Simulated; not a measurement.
# O3Pd3Tl3, r2SCAN50: a self-consistent calculation at fixed positions

Program: an electronic-structure code (development build), plane waves with its own PAW datasets. The cell is a known structure type with other elements put in, then strained and with its atoms displaced. It was generated, and needn't be a real material.

## Input

Lengths are in Å, energies in eV and positions fractional. Keys for the starting density, mixing and convergence are left out.

```yaml
crystal:
  lattice:
    - [6.923591, 0.057635, -0.006352]
    - [-3.411882, 5.809037, 0.012672]
    - [-0.003249, 0.005608, 3.492245]
  atoms:
    - { symbol: O, position: [0.572459, 0.994278, 0.499022] }
    - { symbol: O, position: [0.400747, 0.390567, 0.510229] }
    - { symbol: O, position: [0.00375, 0.584856, 0.537461] }
    - { symbol: Pd, position: [0.052546, 0.02693, 0.470341] }
    - { symbol: Tl, position: [0.229718, 0.981626, 0.988308] }
    - { symbol: Tl, position: [0.75312, 0.759561, 0.018302] }
    - { symbol: Tl, position: [0.033729, 0.273262, 0.001935] }
    - { symbol: Pd, position: [0.332542, 0.662346, 0.065203] }
    - { symbol: Pd, position: [0.669626, 0.310804, 0.018263] }
kpoints:
  mp_grid: { grid: [2, 2, 4], shift: [0, 0, 0] }
magnetization:
  spin_polarized: false
scf:
  occupations: { method: methfessel_paxton, width: 0.1265 }
hamiltonian:
  pseudopotentials: { kind: paw }
  xc: r2scan50
basis:
  ecutwfc: 500
```

## Result

The hybrid ran on the mesh above. Its free energy and density were then corrected to a 3×3×5 mesh, by adding the change that an r2SCAN run showed between the two meshes.

- Free energy: -56997.0573 eV per cell, -6333.0064 eV per atom (its zero depends on the PAW datasets)
- Valence electrons: 111
- k-points at the start of the run: 12
- Spin: not polarised

Electrons near each atom are the smooth valence density's integral over a sphere (radii in Å: O 0.95, Pd 1.40, Tl 1.40). The spheres may overlap, only waves up to 11 Å⁻¹ are summed, and the values aren't ionic charges.

| Atom | Electrons |
|---|---|
| O 1 | 5.42 |
| O 2 | 5.44 |
| O 3 | 5.43 |
| Pd 4 | 18.30 |
| Tl 5 | 11.79 |
| Tl 6 | 11.29 |
| Tl 7 | 11.55 |
| Pd 8 | 17.29 |
| Pd 9 | 17.09 |

Long-wave Fourier components of the smooth valence density, as its integral over the cell times exp(-iG·r), in electrons:

| h k l | d, Å | Re | Im |
|---|---|---|---|
| 1 0 0 | 5.999 | 7.46 | -8.19 |
| 1 -1 0 | 5.911 | 5.14 | -0.99 |
| 0 1 0 | 5.837 | 7.43 | -3.09 |
| 0 0 1 | 3.492 | 21.2 | -8.09 |
| 2 -1 0 | 3.461 | 25.7 | -3.26 |
| 1 1 0 | 3.417 | 21.0 | -9.04 |
| 1 -2 0 | 3.368 | 24.7 | -10.2 |
| 1 0 1 | 3.018 | -12.8 | 5.56 |
| 1 0 -1 | 3.018 | -8.67 | 2.26 |
| 1 -1 -1 | 3.011 | -17.0 | 3.37 |
| 1 -1 1 | 3.002 | -9.30 | 2.35 |
| 0 1 1 | 3.001 | -9.68 | 1.59 |
| 2 0 0 | 3.000 | -1.47 | -10.8 |
| 0 1 -1 | 2.993 | -14.9 | 1.45 |

This state isn't known to be the ground state.
